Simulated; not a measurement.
# TaF3, PBE0: a self-consistent calculation at fixed positions

Program: an electronic-structure code (development build), plane waves with its own PAW datasets. The cell is strained, with displaced atoms. It was generated, and needn't be a real material.

## Input

Lengths are in Å, energies in eV and positions fractional. Keys for the starting density, mixing and convergence are left out.

```yaml
crystal:
  lattice:
    - [3.966987, 0.022916, 0.103935]
    - [0.022916, 3.724645, 0.096327]
    - [0.103935, 0.096327, 4.095139]
  atoms:
    - { symbol: Ta, position: [0.001794, 0.997453, 0.992752] }
    - { symbol: F, position: [0.50286, 0.99638, 0.006054] }
    - { symbol: F, position: [0.006069, 0.482765, 0.990785] }
    - { symbol: F, position: [0.999484, 0.007565, 0.500982] }
kpoints:
  mp_grid: { grid: [3, 3, 3], shift: [0, 0, 0] }
magnetization:
  spin_polarized: false
scf:
  occupations: { method: fermi_dirac }
hamiltonian:
  pseudopotentials: { kind: paw }
  xc: pbe0
basis:
  ecutwfc: 420
```

## Result

The hybrid ran on the mesh above. Its free energy and density were then corrected to a 5×5×5 mesh, by adding the change that a PBE run showed between the two meshes.

- Free energy: -12355.0624 eV per cell, -3088.7656 eV per atom (its zero depends on the PAW datasets)
- Valence electrons: 34
- k-points at the start of the run: 14
- Spin: not polarised

Electrons near each atom are the smooth valence density's integral over a sphere (radii in Å: Ta 1.40, F 0.96). The spheres may overlap, only waves up to 11 Å⁻¹ are summed, and the values aren't ionic charges.

| Atom | Electrons |
|---|---|
| Ta 1 | 12.23 |
| F 2 | 6.85 |
| F 3 | 6.96 |
| F 4 | 6.82 |

Long-wave Fourier components of the smooth valence density, as its integral over the cell times exp(-iG·r), in electrons:

| h k l | d, Å | Re | Im |
|---|---|---|---|
| 0 0 1 | 4.087 | 14.7 | 0.55 |
| 1 0 0 | 3.963 | 14.5 | -0.20 |
| 0 1 0 | 3.721 | 14.1 | -0.65 |
| 1 0 1 | 2.921 | 1.00 | 0.65 |
| 0 1 1 | 2.821 | 0.94 | -0.28 |
| 1 0 -1 | 2.775 | 0.69 | -1.00 |
| 1 1 0 | 2.726 | 0.71 | -0.59 |
| 1 -1 0 | 2.699 | 0.69 | 1.06 |
| 0 1 -1 | 2.687 | 0.59 | 0.09 |
| 1 1 1 | 2.346 | -9.13 | 0.04 |
| 1 -1 -1 | 2.253 | -8.96 | 0.35 |
| 1 -1 1 | 2.252 | -9.00 | 0.64 |
| 1 1 -1 | 2.197 | -8.94 | -0.26 |
| 0 0 2 | 2.044 | 16.0 | 0.45 |

This state isn't known to be the ground state.
